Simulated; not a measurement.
# Cs2Co2Cl6, PBE +U: a self-consistent calculation at fixed positions

Program: an electronic-structure code (development build), plane waves with its own PAW datasets. The cell is a slab in vacuum. It was generated, and needn't be a real material.

## Input

Lengths are in Å, energies in eV and positions fractional. Keys for the starting density, mixing and convergence are left out.

```yaml
crystal:
  lattice:
    - [6.012765, 0.0, 0.0]
    - [0.002308, -7.046273, 0.0]
    - [0.0, 0.0, 16.234123]
  atoms:
    - { symbol: Cs, position: [0.729104, 0.509028, 0.1318] }
    - { symbol: Cs, position: [0.226329, 0.959995, 0.282772] }
    - { symbol: Co, position: [0.994776, 0.97699, 0.02118] }
    - { symbol: Co, position: [0.487848, 0.980189, 0.045781] }
    - { symbol: Cl, position: [0.256462, 0.74373, 0.088007] }
    - { symbol: Cl, position: [0.758063, 0.006006, 0.156001] }
    - { symbol: Cl, position: [0.238019, 0.129389, 0.066008] }
    - { symbol: Cl, position: [0.700767, 0.714732, 0.360737] }
    - { symbol: Cl, position: [0.19645, 0.487434, 0.283412] }
    - { symbol: Cl, position: [0.739489, 0.248773, 0.353193] }
kpoints:
  mp_grid: { grid: [3, 3, 1], shift: [0.0, 0.0, 0.0] }
magnetization:
  spin_polarized: false
scf:
  occupations: { method: fermi_dirac, width: 0.0845 }
hamiltonian:
  pseudopotentials: { kind: paw }
  xc: pbe
  hubbard:
    projectors: all-electron-ortho-atomic
    sites: [{ species: Co, l: d, u_eff: 1.43 }]
basis:
  ecutwfc: 420
```

## Result

- Free energy: -28070.9624 eV per cell, -2807.0962 eV per atom (its zero depends on the PAW datasets)
- Energy extrapolated to zero smearing: -28070.7983 eV per cell
- Valence electrons: 94
- k-points at the start of the run: 5
- Spin: not polarised

Electrons near each atom are the smooth valence density's integral over a sphere (radii in Å: Cs 1.40, Co 1.39, Cl 1.28). The spheres may overlap, only waves up to 11 Å⁻¹ are summed, and the values aren't ionic charges.

| Atom | Electrons |
|---|---|
| Cs 1 | 6.68 |
| Cs 2 | 6.68 |
| Co 3 | 16.58 |
| Co 4 | 17.01 |
| Cl 5 | 6.22 |
| Cl 6 | 6.14 |
| Cl 7 | 6.85 |
| Cl 8 | 5.98 |
| Cl 9 | 6.05 |
| Cl 10 | 5.96 |

Eigenvalues of the Hubbard occupation matrices (for one spin):

- Co 3 3d: 0.50 0.63 0.93 0.96 0.98
- Co 4 3d: 0.48 0.64 0.94 0.95 0.98

Long-wave Fourier components of the smooth valence density, as its integral over the cell times exp(-iG·r), in electrons:

| h k l | d, Å | Re | Im |
|---|---|---|---|
| 0 0 1 | 16.234 | 42.3 | -51.3 |
| 0 0 2 | 8.117 | 17.5 | -18.6 |
| 0 1 0 | 7.046 | 33.8 | 7.21 |
| 0 1 1 | 6.464 | 36.8 | -2.50 |
| 0 1 -1 | 6.464 | 30.3 | 12.5 |
| 1 0 0 | 6.013 | 0.38 | -0.66 |
| 1 0 1 | 5.638 | 2.24 | -6.73 |
| 1 0 -1 | 5.638 | -0.07 | -9.63 |
| 0 0 3 | 5.411 | 32.0 | -28.7 |
| 0 1 2 | 5.321 | 31.5 | -12.2 |
| 0 1 -2 | 5.321 | 24.6 | 18.3 |
| 1 0 2 | 4.832 | -4.70 | 1.95 |
| 1 0 -2 | 4.832 | 4.64 | -5.19 |
| 1 1 0 | 4.575 | 3.34 | -6.62 |

This state isn't known to be the ground state.
